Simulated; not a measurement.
# SiFe2V, PBE: a self-consistent calculation at fixed positions

Program: an electronic-structure code (development build), plane waves with its own PAW datasets. The cell is strained, with displaced atoms. It was generated, and needn't be a real material.

## Input

Lengths are in Å, energies in eV and positions fractional. Keys for the starting density, mixing and convergence are left out.

```yaml
crystal:
  lattice:
    - [0.075438, 2.785856, 2.791451]
    - [2.886374, -0.042862, 2.909751]
    - [2.819969, 2.837751, 0.023543]
  atoms:
    - { symbol: Si, position: [0.478704, 0.518585, 0.506674] }
    - { symbol: Fe, position: [0.252082, 0.256633, 0.22548] }
    - { symbol: Fe, position: [0.731511, 0.72829, 0.780336] }
    - { symbol: V, position: [0.015015, 0.987953, 0.003023] }
kpoints:
  mp_grid: { grid: [6, 5, 6], shift: [0.5, 0.0, 0.0] }
magnetization:
  spin_polarized: false
scf:
  occupations: { method: fermi_dirac }
  lower_state_search: "off"
hamiltonian:
  pseudopotentials: { kind: paw }
  xc: pbe
basis:
  ecutwfc: 420
```

## Result

- Free energy: -12510.9306 eV per cell, -3127.7327 eV per atom (its zero depends on the PAW datasets)
- Energy extrapolated to zero smearing: -12510.8574 eV per cell
- Valence electrons: 49
- k-points at the start of the run: 90
- Spin: not polarised

Electrons near each atom are the smooth valence density's integral over a sphere (radii in Å: Si 1.40, Fe 1.40, V 1.40). The spheres may overlap, only waves up to 11 Å⁻¹ are summed, and the values aren't ionic charges.

| Atom | Electrons |
|---|---|
| Si 1 | 3.96 |
| Fe 2 | 16.33 |
| Fe 3 | 16.38 |
| V 4 | 12.75 |

Long-wave Fourier components of the smooth valence density, as the integral over the cell of the density times exp(-iG·r), in electrons:

| h k l | d, Å | Re | Im |
|---|---|---|---|
| 0 1 0 | 3.354 | 5.36 | 0.76 |
| 1 1 1 | 3.287 | 7.06 | -0.34 |
| 0 0 1 | 3.250 | 11.7 | -0.18 |
| 1 0 0 | 3.172 | 5.85 | -1.09 |
| 1 1 0 | 2.835 | -12.9 | -2.32 |
| 1 0 1 | 2.832 | -13.2 | -1.57 |
| 0 1 1 | 2.813 | -13.2 | -0.35 |
| 1 2 1 | 2.049 | 22.8 | 2.39 |
| 0 1 -1 | 2.038 | 22.2 | 1.62 |
| 1 1 2 | 2.000 | 22.0 | 0.70 |
| 1 -1 0 | 1.991 | 22.2 | -0.86 |
| 2 1 1 | 1.971 | 21.8 | 1.44 |
| 1 0 -1 | 1.948 | 21.2 | 0.69 |
| 1 2 0 | 1.748 | 8.33 | 0.76 |

This state isn't known to be the ground state. Spin polarisation was switched off, and a magnetic state may lie much lower.
